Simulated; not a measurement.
# PrBRh3, r2SCAN: a self-consistent calculation at fixed positions

Program: an electronic-structure code (development build), plane waves with its own PAW datasets. The cell matches entry 1511303 of the Crystallography Open Database, at 1.022 times its volume per atom.

## Input

Lengths are in Å, energies in eV and positions fractional. Keys for the starting density, mixing and convergence are left out.

```yaml
crystal:
  lattice:
    - [4.240698, 0.0, 0.0]
    - [0.0, 4.240698, 0.0]
    - [0.0, 0.0, 4.240698]
  atoms:
    - { symbol: Pr, position: [0.0, 0.0, 0.0] }
    - { symbol: B, position: [0.5, 0.5, 0.5] }
    - { symbol: Rh, position: [0.0, 0.5, 0.5] }
    - { symbol: Rh, position: [0.5, 0.0, 0.5] }
    - { symbol: Rh, position: [0.5, 0.5, 0.0] }
kpoints:
  mp_grid: { grid: [4, 4, 4], shift: [0.5, 0.5, 0.5] }
magnetization:
  spin_polarized: false
scf:
  occupations: { method: fermi_dirac, width: 0.021 }
  lower_state_search: standard
hamiltonian:
  pseudopotentials: { kind: paw }
  xc: r2scan
basis:
  ecutwfc: 500
```

## Result

- Free energy: -26353.5718 eV per cell, -5270.7144 eV per atom (its zero depends on the PAW datasets)
- Energy extrapolated to zero smearing: -26353.5542 eV per cell
- Valence electrons: 67
- k-points at the start of the run: 4
- Spin: not polarised

Electrons near each atom are the smooth valence density's integral over a sphere (radii in Å: Pr 1.40, B 1.15, Rh 1.40). The spheres may overlap, only waves up to 11 Å⁻¹ are summed, and the values aren't ionic charges.

| Atom | Electrons |
|---|---|
| Pr 1 | 10.48 |
| B 2 | 3.28 |
| Rh 3 | 16.47 |
| Rh 4 | 16.47 |
| Rh 5 | 16.47 |

Long-wave Fourier components of the smooth valence density, as its integral over the cell times exp(-iG·r), in electrons:

| h k l | d, Å | Re | Im |
|---|---|---|---|
| 0 0 1 | 4.241 | -7.17 | 0.00 |
| 0 1 0 | 4.241 | -7.17 | 0.00 |
| 1 0 0 | 4.241 | -7.17 | 0.00 |
| 0 1 1 | 2.999 | -3.90 | 0.00 |
| 0 1 -1 | 2.999 | -3.90 | 0.00 |
| 1 0 1 | 2.999 | -3.90 | 0.00 |
| 1 0 -1 | 2.999 | -3.90 | 0.00 |
| 1 1 0 | 2.999 | -3.90 | 0.00 |
| 1 -1 0 | 2.999 | -3.90 | 0.00 |
| 1 1 1 | 2.448 | 29.2 | 0.00 |
| 1 1 -1 | 2.448 | 29.2 | 0.00 |
| 1 -1 1 | 2.448 | 29.2 | 0.00 |
| 1 -1 -1 | 2.448 | 29.2 | 0.00 |
| 0 0 2 | 2.120 | 25.1 | 0.00 |

This state isn't known to be the ground state.
